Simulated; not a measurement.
# Rb2F6V2, r2SCAN +U: a self-consistent calculation at fixed positions

Program: an electronic-structure code (development build), plane waves with its own PAW datasets. The cell matches entry 4344528 of the Crystallography Open Database, at 0.981 times its volume per atom.

## Input

Lengths are in Å, energies in eV and positions fractional. Keys for the starting density, mixing and convergence are left out.

```yaml
crystal:
  lattice:
    - [4.15531577, 0.0, 4.15531577]
    - [0.0, 4.15531577, 0.0]
    - [4.15531577, 0.0, -4.15531577]
  atoms:
    - { symbol: Rb, position: [0.0, 0.0, 0.0] }
    - { symbol: Rb, position: [0.5, 0.0, 0.5] }
    - { symbol: F, position: [0.25, 0.5, 0.25] }
    - { symbol: F, position: [0.75, 0.5, 0.75] }
    - { symbol: F, position: [0.25, 0.5, 0.75] }
    - { symbol: F, position: [0.75, 0.5, 0.25] }
    - { symbol: F, position: [0.0, 0.0, 0.5] }
    - { symbol: F, position: [0.5, 0.0, 0.0] }
    - { symbol: V, position: [0.0, 0.5, 0.5], spin: 2.0 }
    - { symbol: V, position: [0.5, 0.5, 0.0], spin: -2.0 }
kpoints:
  mp_grid: { grid: [3, 4, 3], shift: [0.0, 0.5, 0.0] }
magnetization:
  spin_polarized: true
scf:
  occupations: { method: fermi_dirac }
hamiltonian:
  pseudopotentials: { kind: paw }
  xc: r2scan
  hubbard:
    projectors: all-electron-ortho-atomic
    sites: [{ species: V, l: d, u_eff: 3.42 }]
basis:
  ecutwfc: 500
```

## Result

- Free energy: -17260.5609 eV per cell, -1726.0561 eV per atom (its zero depends on the PAW datasets)
- Energy extrapolated to zero smearing: -17260.5609 eV per cell
- Valence electrons: 86
- k-points at the start of the run: 6
- Spin: collinear
- Total spin moment of the cell: about 0.0 μB

Electrons near each atom are the smooth valence density's integral over a sphere (radii in Å: Rb 1.40, F 0.96, V 1.40). The spheres may overlap, only waves up to 11 Å⁻¹ are summed, and the values aren't ionic charges. The spin moments are the program's own, from other spheres that don't overlap.

| Atom | Electrons | Spin moment, μB |
|---|---|---|
| Rb 1 | 7.49 | 0.00 |
| Rb 2 | 7.49 | 0.00 |
| F 3 | 6.78 | 0.00 |
| F 4 | 6.78 | 0.00 |
| F 5 | 6.78 | 0.00 |
| F 6 | 6.78 | 0.00 |
| F 7 | 6.78 | 0.02 |
| F 8 | 6.78 | -0.02 |
| V 9 | 12.24 | 2.29 |
| V 10 | 12.24 | -2.29 |

Long-wave Fourier components of the smooth valence density, as its integral over the cell times exp(-iG·r), in electrons:

| h k l | d, Å | Re | Im |
|---|---|---|---|
| 0 1 0 | 4.155 | -20.9 | 0.00 |
| 1 0 1 | 4.155 | -20.9 | 0.00 |
| 1 0 -1 | 4.155 | -20.9 | 0.00 |
| 0 0 2 | 2.938 | 13.7 | 0.00 |
| 1 1 1 | 2.938 | 13.7 | 0.00 |
| 1 1 -1 | 2.938 | 13.7 | 0.00 |
| 1 -1 1 | 2.938 | 13.7 | 0.00 |
| 1 -1 -1 | 2.938 | 13.7 | 0.00 |
| 2 0 0 | 2.938 | 13.7 | 0.00 |
| 0 1 2 | 2.399 | 20.3 | 0.00 |
| 0 1 -2 | 2.399 | 20.3 | 0.00 |
| 2 1 0 | 2.399 | 20.3 | 0.00 |
| 2 -1 0 | 2.399 | 20.3 | 0.00 |
| 0 2 0 | 2.078 | 41.4 | 0.00 |

This state isn't known to be the ground state.
